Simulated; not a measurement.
# Si2, PBE: a self-consistent calculation at fixed positions

Program: an electronic-structure code (development build), plane waves with its own PAW datasets. The cell is a known structure type with other elements put in, at an estimated volume. It was generated, and needn't be a real material.

## Input

Lengths are in Å, energies in eV and positions fractional. Keys for the starting density, mixing and convergence are left out.

```yaml
crystal:
  lattice:
    - [2.833802, 0.0, 0.0]
    - [-1.416896, 2.454148, 0.0]
    - [0.0, 0.0, 4.4874]
  atoms:
    - { symbol: Si, position: [0.33333, 0.66667, 0.25] }
    - { symbol: Si, position: [0.66666, 0.33333, 0.75] }
kpoints:
  mp_grid: { grid: [7, 7, 4], shift: [0.0, 0.0, 0.5] }
magnetization:
  spin_polarized: false
scf:
  occupations: { method: gaussian, width: 0.0838 }
  lower_state_search: "off"
hamiltonian:
  pseudopotentials: { kind: paw }
  xc: pbe
basis:
  ecutwfc: 420
```

## Result

- Free energy: -1270.4849 eV per cell, -635.2425 eV per atom (its zero depends on the PAW datasets)
- Energy extrapolated to zero smearing: -1270.4833 eV per cell
- Valence electrons: 8
- k-points at the start of the run: 16
- Spin: not polarised

Electrons near each atom are the smooth valence density's integral over a sphere (radii in Å: Si 1.40). The spheres may overlap, only waves up to 11 Å⁻¹ are summed, and the values aren't ionic charges.

| Atom | Electrons |
|---|---|
| Si 1 | 3.21 |
| Si 2 | 3.21 |

Long-wave Fourier components of the smooth valence density, as its integral over the cell times exp(-iG·r), in electrons:

| h k l | d, Å | Re | Im |
|---|---|---|---|
| 0 1 0 | 2.454 | -0.42 | 0.00 |
| 1 0 0 | 2.454 | -0.42 | 0.00 |
| 1 -1 0 | 2.454 | -0.42 | 0.00 |
| 0 0 2 | 2.244 | -0.41 | 0.00 |
| 0 1 1 | 2.153 | 0.23 | 0.00 |
| 0 1 -1 | 2.153 | -0.23 | 0.00 |
| 1 0 1 | 2.153 | -0.23 | 0.00 |
| 1 0 -1 | 2.153 | 0.23 | 0.00 |
| 1 -1 1 | 2.153 | 0.23 | 0.00 |
| 1 -1 -1 | 2.153 | -0.23 | 0.00 |
| 0 1 2 | 1.656 | -0.15 | 0.00 |
| 0 1 -2 | 1.656 | -0.15 | 0.00 |
| 1 0 2 | 1.656 | -0.15 | 0.00 |
| 1 0 -2 | 1.656 | -0.15 | 0.00 |

This state isn't known to be the ground state.
